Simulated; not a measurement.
# Se8Ru4, PBE: a self-consistent calculation at fixed positions

Program: an electronic-structure code (development build), plane waves with its own PAW datasets. The cell is a known structure type with other elements put in, then strained and with its atoms displaced. It was generated, and needn't be a real material.

## Input

Lengths are in Å, energies in eV and positions fractional. Keys for the starting density, mixing and convergence are left out.

```yaml
crystal:
  lattice:
    - [5.914033, -0.001706, 0.088596]
    - [-0.001706, 5.893876, -0.016911]
    - [0.088596, -0.016911, 5.793256]
  atoms:
    - { symbol: Se, position: [0.350685, 0.365774, 0.40565] }
    - { symbol: Se, position: [0.115627, 0.603239, 0.871928] }
    - { symbol: Se, position: [0.883094, 0.105859, 0.578504] }
    - { symbol: Se, position: [0.624372, 0.891222, 0.130714] }
    - { symbol: Se, position: [0.620324, 0.616643, 0.613726] }
    - { symbol: Se, position: [0.897173, 0.391632, 0.119836] }
    - { symbol: Se, position: [0.107179, 0.896562, 0.388635] }
    - { symbol: Se, position: [0.381729, 0.121904, 0.891954] }
    - { symbol: Ru, position: [0.99211, 0.985455, 0.987361] }
    - { symbol: Ru, position: [0.492067, 0.010067, 0.4911] }
    - { symbol: Ru, position: [0.515941, 0.478356, 0.993794] }
    - { symbol: Ru, position: [0.970542, 0.498254, 0.507598] }
kpoints:
  mp_grid: { grid: [3, 3, 3], shift: [0.0, 0.5, 0.5] }
magnetization:
  spin_polarized: false
scf:
  occupations: { method: fermi_dirac }
  lower_state_search: "off"
hamiltonian:
  pseudopotentials: { kind: paw }
  xc: pbe
basis:
  ecutwfc: 420
```

## Result

- Free energy: -67269.1171 eV per cell, -5605.7598 eV per atom (its zero depends on the PAW datasets)
- Energy extrapolated to zero smearing: -67269.1119 eV per cell
- Valence electrons: 192
- k-points at the start of the run: 14
- Spin: not polarised

Electrons near each atom are the smooth valence density's integral over a sphere (radii in Å: Se 1.40, Ru 1.40). The spheres may overlap, only waves up to 11 Å⁻¹ are summed, and the values aren't ionic charges.

| Atom | Electrons |
|---|---|
| Se 1 | 15.36 |
| Se 2 | 15.38 |
| Se 3 | 15.60 |
| Se 4 | 15.40 |
| Se 5 | 15.42 |
| Se 6 | 15.40 |
| Se 7 | 15.53 |
| Se 8 | 15.36 |
| Ru 9 | 15.41 |
| Ru 10 | 15.62 |
| Ru 11 | 15.41 |
| Ru 12 | 15.72 |

Long-wave Fourier components of the smooth valence density, as its integral over the cell times exp(-iG·r), in electrons:

| h k l | d, Å | Re | Im |
|---|---|---|---|
| 1 0 0 | 5.912 | 4.07 | 2.45 |
| 0 1 0 | 5.894 | 1.40 | -4.18 |
| 0 0 1 | 5.791 | -4.85 | -0.46 |
| 1 0 1 | 4.201 | 0.55 | -1.61 |
| 1 -1 0 | 4.175 | 3.09 | -4.40 |
| 1 1 0 | 4.173 | -7.10 | 1.96 |
| 0 1 -1 | 4.143 | -0.80 | 6.99 |
| 0 1 1 | 4.119 | -4.53 | -5.09 |
| 1 0 -1 | 4.076 | -4.33 | 1.21 |
| 1 -1 1 | 3.428 | 5.86 | -0.66 |
| 1 1 1 | 3.414 | 2.36 | 6.15 |
| 1 1 -1 | 3.358 | 5.92 | 0.49 |
| 1 -1 -1 | 3.346 | -1.70 | -3.90 |
| 2 0 0 | 2.956 | 43.5 | 2.84 |

This state isn't known to be the ground state.
